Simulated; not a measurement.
# Bi2IO3SLu, a composed functional: a self-consistent calculation at fixed positions

Program: an electronic-structure code (development build), plane waves with its own PAW datasets. The cell is a crystal's, with a point defect. It was generated, and needn't be a real material.

## Input

Lengths are in Å, energies in eV and positions fractional. Keys for the starting density, mixing and convergence are left out.

```yaml
crystal:
  lattice:
    - [3.938861, 0.017391, -0.118402]
    - [0.017391, 3.797679, 0.046951]
    - [-0.291899, 0.115751, 9.779864]
  atoms:
    - { symbol: Bi, position: [0.51593, 0.564033, 0.745371] }
    - { symbol: Bi, position: [0.489884, 0.500568, 0.259983] }
    - { symbol: I, position: [0.033395, 0.007428, 0.520909] }
    - { symbol: O, position: [0.531481, 0.026335, 0.875269] }
    - { symbol: S, position: [0.97843, 0.442569, 0.844979] }
    - { symbol: O, position: [0.452878, 0.004628, 0.115522] }
    - { symbol: O, position: [0.974455, 0.53695, 0.154779] }
    - { symbol: Lu, position: [0.980152, 0.980271, 0.994891] }
kpoints:
  mp_grid: { grid: [5, 5, 2], shift: [0.5, 0.5, 0.0] }
magnetization:
  spin_polarized: false
scf:
  occupations: { method: fermi_dirac }
  lower_state_search: "off"
hamiltonian:
  pseudopotentials: { kind: paw }
  xc: { exchange: { slater: 0.15, pbe: 0.85 }, correlation: pbe }
total_charge: 2
basis:
  ecutwfc: 420
```

## Result

- Free energy: -49443.8504 eV per cell, -6180.4813 eV per atom (its zero depends on the PAW datasets)
- Energy extrapolated to zero smearing: -49443.7642 eV per cell
- Valence electrons: 94
- k-points at the start of the run: 26
- Spin: not polarised

Electrons near each atom are the smooth valence density's integral over a sphere (radii in Å: Bi 1.40, I 1.40, O 0.95, S 1.32, Lu 1.40). The spheres may overlap, only waves up to 11 Å⁻¹ are summed, and the values aren't ionic charges.

| Atom | Electrons |
|---|---|
| Bi 1 | 13.08 |
| Bi 2 | 12.51 |
| I 3 | 14.83 |
| O 4 | 5.65 |
| S 5 | 6.07 |
| O 6 | 5.56 |
| O 7 | 5.57 |
| Lu 8 | 23.26 |

Long-wave Fourier components of the smooth valence density, as its integral over the cell times exp(-iG·r), in electrons:

| h k l | d, Å | Re | Im |
|---|---|---|---|
| 0 0 1 | 9.764 | 21.6 | 2.84 |
| 0 0 2 | 4.882 | 8.91 | -2.43 |
| 1 0 0 | 3.933 | 10.7 | 1.06 |
| 0 1 0 | 3.797 | 14.4 | 4.56 |
| 1 0 -1 | 3.727 | 8.88 | 4.51 |
| 1 0 1 | 3.575 | 3.52 | 5.67 |
| 0 1 1 | 3.568 | 9.64 | 6.33 |
| 0 1 -1 | 3.510 | 11.9 | -2.28 |
| 0 0 3 | 3.255 | -3.16 | 4.84 |
| 1 0 -2 | 3.157 | 43.0 | 3.03 |
| 0 1 2 | 3.034 | 47.5 | -1.91 |
| 1 0 2 | 2.977 | 36.2 | -4.43 |
| 0 1 -2 | 2.962 | 41.9 | -1.08 |
| 1 1 0 | 2.746 | 23.9 | -1.75 |

This state isn't known to be the ground state.
